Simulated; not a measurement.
# Au6S8P2, r2SCAN: a self-consistent calculation at fixed positions

Program: an electronic-structure code (development build), plane waves with its own PAW datasets. The cell is a known structure type with other elements put in, at an estimated volume. It was generated, and needn't be a real material.

## Input

Lengths are in Å, energies in eV and positions fractional. Keys for the starting density, mixing and convergence are left out.

```yaml
crystal:
  lattice:
    - [7.64281, 0.0, 0.0]
    - [0.0, 6.856846, 0.0]
    - [0.0, 0.0, 6.501436]
  atoms:
    - { symbol: Au, position: [0.5, 0.6452, 0.3811] }
    - { symbol: Au, position: [0.0, 0.3548, 0.8811] }
    - { symbol: Au, position: [0.77154, 0.20168, 0.43117] }
    - { symbol: Au, position: [0.72846, 0.79832, 0.93117] }
    - { symbol: Au, position: [0.22846, 0.20168, 0.43117] }
    - { symbol: Au, position: [0.27154, 0.79832, 0.93117] }
    - { symbol: S, position: [0.7809, 0.8416, 0.3091] }
    - { symbol: S, position: [0.7191, 0.1584, 0.8091] }
    - { symbol: S, position: [0.2191, 0.8416, 0.3091] }
    - { symbol: S, position: [0.2809, 0.1584, 0.8091] }
    - { symbol: S, position: [0.0, 0.6922, 0.7205] }
    - { symbol: S, position: [0.5, 0.3078, 0.2205] }
    - { symbol: S, position: [0.0, 0.421, 0.2782] }
    - { symbol: S, position: [0.5, 0.579, 0.7782] }
    - { symbol: P, position: [0.0, 0.6953, 0.4049] }
    - { symbol: P, position: [0.5, 0.3047, 0.9049] }
kpoints:
  mp_grid: { grid: [3, 3, 3], shift: [0.0, 0.0, 0.5] }
magnetization:
  spin_polarized: false
scf:
  occupations: { method: cold, width: 0.1725 }
  lower_state_search: "off"
hamiltonian:
  pseudopotentials: { kind: paw }
  xc: r2scan
basis:
  ecutwfc: 500
```

## Result

- Free energy: -87745.5526 eV per cell, -5484.0970 eV per atom (its zero depends on the PAW datasets)
- Energy extrapolated to zero smearing: -87745.5526 eV per cell
- Valence electrons: 172
- k-points at the start of the run: 8
- Spin: not polarised

Electrons near each atom are the smooth valence density's integral over a sphere (radii in Å: Au 1.40, S 1.32, P 1.39). The spheres may overlap, only waves up to 11 Å⁻¹ are summed, and the values aren't ionic charges.

| Atom | Electrons |
|---|---|
| Au 1 | 17.77 |
| Au 2 | 17.77 |
| Au 3 | 17.80 |
| Au 4 | 17.80 |
| Au 5 | 17.80 |
| Au 6 | 17.80 |
| S 7 | 5.51 |
| S 8 | 5.51 |
| S 9 | 5.51 |
| S 10 | 5.51 |
| S 11 | 5.52 |
| S 12 | 5.52 |
| S 13 | 5.53 |
| S 14 | 5.53 |
| P 15 | 5.55 |
| P 16 | 5.55 |

Long-wave Fourier components of the smooth valence density, as its integral over the cell times exp(-iG·r), in electrons:

| h k l | d, Å | Re | Im |
|---|---|---|---|
| 0 1 0 | 6.857 | -4.71 | 0.00 |
| 1 1 0 | 5.104 | 0.00 | -20.0 |
| 1 -1 0 | 5.104 | 0.00 | 20.0 |
| 1 0 1 | 4.952 | 5.54 | 11.0 |
| 1 0 -1 | 4.952 | 5.54 | -11.0 |
| 0 1 1 | 4.718 | -3.35 | 24.8 |
| 0 1 -1 | 4.718 | 3.35 | 24.8 |
| 1 1 1 | 4.015 | -12.4 | -9.56 |
| 1 1 -1 | 4.015 | -12.4 | 9.56 |
| 1 -1 1 | 4.015 | -12.4 | -9.56 |
| 1 -1 -1 | 4.015 | -12.4 | 9.56 |
| 2 0 0 | 3.821 | -20.0 | 0.00 |
| 0 2 0 | 3.428 | -58.8 | 0.00 |
| 2 1 0 | 3.338 | -45.2 | 0.00 |

This state isn't known to be the ground state.
